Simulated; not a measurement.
# Au2Tm2Sn2, r2SCAN +U: a self-consistent calculation at fixed positions

Program: an electronic-structure code (development build), plane waves with its own PAW datasets. The cell matches entry 1510303 of the Crystallography Open Database, at 0.967 times its volume per atom.

## Input

Lengths are in Å, energies in eV and positions fractional. Keys for the starting density, mixing and convergence are left out.

```yaml
crystal:
  lattice:
    - [3.25898533, 3.25898533, 6.51797066]
    - [6.51797066, 3.25898533, 3.25898533]
    - [3.25898533, 6.51797066, 3.25898533]
  atoms:
    - { symbol: Au, position: [0.125, 0.125, 0.125], spin: 0.0 }
    - { symbol: Au, position: [0.625, 0.625, 0.625], spin: 0.0 }
    - { symbol: Tm, position: [0.25, 0.25, 0.25], spin: 2.0 }
    - { symbol: Tm, position: [0.75, 0.75, 0.75], spin: -2.0 }
    - { symbol: Sn, position: [0.0, 0.0, 0.0], spin: 0.0 }
    - { symbol: Sn, position: [0.5, 0.5, 0.5], spin: 0.0 }
kpoints:
  mp_grid: { grid: [5, 5, 5], shift: [0.0, 0.0, 0.0] }
magnetization:
  spin_polarized: true
scf:
  occupations: { method: fermi_dirac }
hamiltonian:
  pseudopotentials: { kind: paw }
  xc: r2scan
  hubbard:
    projectors: all-electron-ortho-atomic
    sites: [{ species: Tm, l: f, u_eff: 4.69 }]
basis:
  ecutwfc: 500
```

## Result

- Free energy: -64254.2705 eV per cell, -10709.0451 eV per atom (its zero depends on the PAW datasets)
- Energy extrapolated to zero smearing: -64254.2507 eV per cell
- Valence electrons: 112
- k-points at the start of the run: 63 (the crystal's symmetry wasn't imposed)
- Spin: collinear
- Total spin moment of the cell: about 0.0 μB

Electrons near each atom are the smooth valence density's integral over a sphere (radii in Å: Au 1.40, Tm 1.40, Sn 1.40). The spheres may overlap, only waves up to 11 Å⁻¹ are summed, and the values aren't ionic charges. The spin moments are the program's own, from other spheres that don't overlap.

| Atom | Electrons | Spin moment, μB |
|---|---|---|
| Au 1 | 18.16 | 0.00 |
| Au 2 | 18.16 | 0.00 |
| Tm 3 | 20.70 | 1.99 |
| Tm 4 | 20.70 | -1.99 |
| Sn 5 | 12.43 | 0.00 |
| Sn 6 | 12.43 | 0.00 |

Long-wave Fourier components of the smooth valence density, as its integral over the cell times exp(-iG·r), in electrons:

| h k l | d, Å | Re | Im |
|---|---|---|---|
| 0 1 1 | 3.763 | -15.5 | -27.8 |
| 1 0 1 | 3.763 | -15.6 | -27.8 |
| 1 1 0 | 3.763 | -15.5 | -27.8 |
| 2 2 2 | 3.763 | -15.6 | 27.8 |
| 1 1 2 | 3.259 | 25.0 | 0.00 |
| 1 2 1 | 3.259 | 25.0 | 0.00 |
| 2 1 1 | 3.259 | 25.0 | 0.00 |
| 0 1 -1 | 2.304 | 55.7 | 0.00 |
| 1 0 -1 | 2.304 | 55.6 | 0.00 |
| 1 -1 0 | 2.304 | 55.7 | 0.00 |
| 3 2 3 | 2.304 | 55.7 | 0.00 |
| 3 3 2 | 2.304 | 55.7 | 0.01 |
| 2 3 3 | 2.304 | 55.7 | 0.01 |
| 0 2 0 | 1.965 | -12.4 | -13.4 |

This state isn't known to be the ground state. An open f shell has many self-consistent states, and a run often ends in a higher one.
